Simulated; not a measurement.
# Ru4C4Lu4, PBE: a self-consistent calculation at fixed positions

Program: an electronic-structure code (development build), plane waves with its own PAW datasets. The cell is a known structure type with other elements put in, at an estimated volume. It was generated, and needn't be a real material.

## Input

Lengths are in Å, energies in eV and positions fractional. Keys for the starting density, mixing and convergence are left out.

```yaml
crystal:
  lattice:
    - [6.451202, 0.0, 0.0]
    - [0.0, 3.998788, 0.0]
    - [0.0, 0.0, 6.858686]
  atoms:
    - { symbol: Ru, position: [0.158, 0.25, 0.562] }
    - { symbol: Ru, position: [0.342, 0.75, 0.062] }
    - { symbol: Ru, position: [0.658, 0.25, 0.938] }
    - { symbol: Ru, position: [0.842, 0.75, 0.438] }
    - { symbol: C, position: [0.794, 0.25, 0.612] }
    - { symbol: C, position: [0.706, 0.75, 0.112] }
    - { symbol: C, position: [0.294, 0.25, 0.888] }
    - { symbol: C, position: [0.206, 0.75, 0.388] }
    - { symbol: Lu, position: [0.495, 0.25, 0.309] }
    - { symbol: Lu, position: [0.005, 0.75, 0.809] }
    - { symbol: Lu, position: [0.995, 0.25, 0.191] }
    - { symbol: Lu, position: [0.505, 0.75, 0.691] }
kpoints:
  mp_grid: { grid: [3, 5, 3], shift: [0.0, 0.0, 0.5] }
magnetization:
  spin_polarized: false
scf:
  occupations: { method: fermi_dirac }
  lower_state_search: "off"
hamiltonian:
  pseudopotentials: { kind: paw }
  xc: pbe
basis:
  ecutwfc: 420
```

## Result

- Free energy: -83445.0279 eV per cell, -6953.7523 eV per atom (its zero depends on the PAW datasets)
- Energy extrapolated to zero smearing: -83444.8648 eV per cell
- Valence electrons: 180
- k-points at the start of the run: 12
- Spin: not polarised

Electrons near each atom are the smooth valence density's integral over a sphere (radii in Å: Ru 1.40, C 1.06, Lu 1.40). The spheres may overlap, only waves up to 11 Å⁻¹ are summed, and the values aren't ionic charges.

| Atom | Electrons |
|---|---|
| Ru 1 | 15.27 |
| Ru 2 | 15.27 |
| Ru 3 | 15.27 |
| Ru 4 | 15.27 |
| C 5 | 3.46 |
| C 6 | 3.46 |
| C 7 | 3.46 |
| C 8 | 3.46 |
| Lu 9 | 23.08 |
| Lu 10 | 23.08 |
| Lu 11 | 23.08 |
| Lu 12 | 23.08 |

Long-wave Fourier components of the smooth valence density, as its integral over the cell times exp(-iG·r), in electrons:

| h k l | d, Å | Re | Im |
|---|---|---|---|
| 1 0 1 | 4.699 | 1.69 | 0.00 |
| 1 0 -1 | 4.699 | 1.69 | 0.00 |
| 0 1 1 | 3.454 | -45.8 | 0.00 |
| 0 1 -1 | 3.454 | 45.8 | 0.00 |
| 0 0 2 | 3.429 | -22.2 | 0.00 |
| 2 0 0 | 3.226 | 46.4 | 0.00 |
| 1 1 1 | 3.045 | 24.4 | 0.00 |
| 1 1 -1 | 3.045 | 24.4 | 0.00 |
| 1 -1 1 | 3.045 | -24.4 | 0.00 |
| 1 -1 -1 | 3.045 | -24.4 | 0.00 |
| 1 0 2 | 3.028 | -12.6 | 0.00 |
| 1 0 -2 | 3.028 | 12.6 | 0.00 |
| 2 0 1 | 2.919 | 14.0 | 0.00 |
| 2 0 -1 | 2.919 | -14.0 | 0.00 |

This state isn't known to be the ground state.
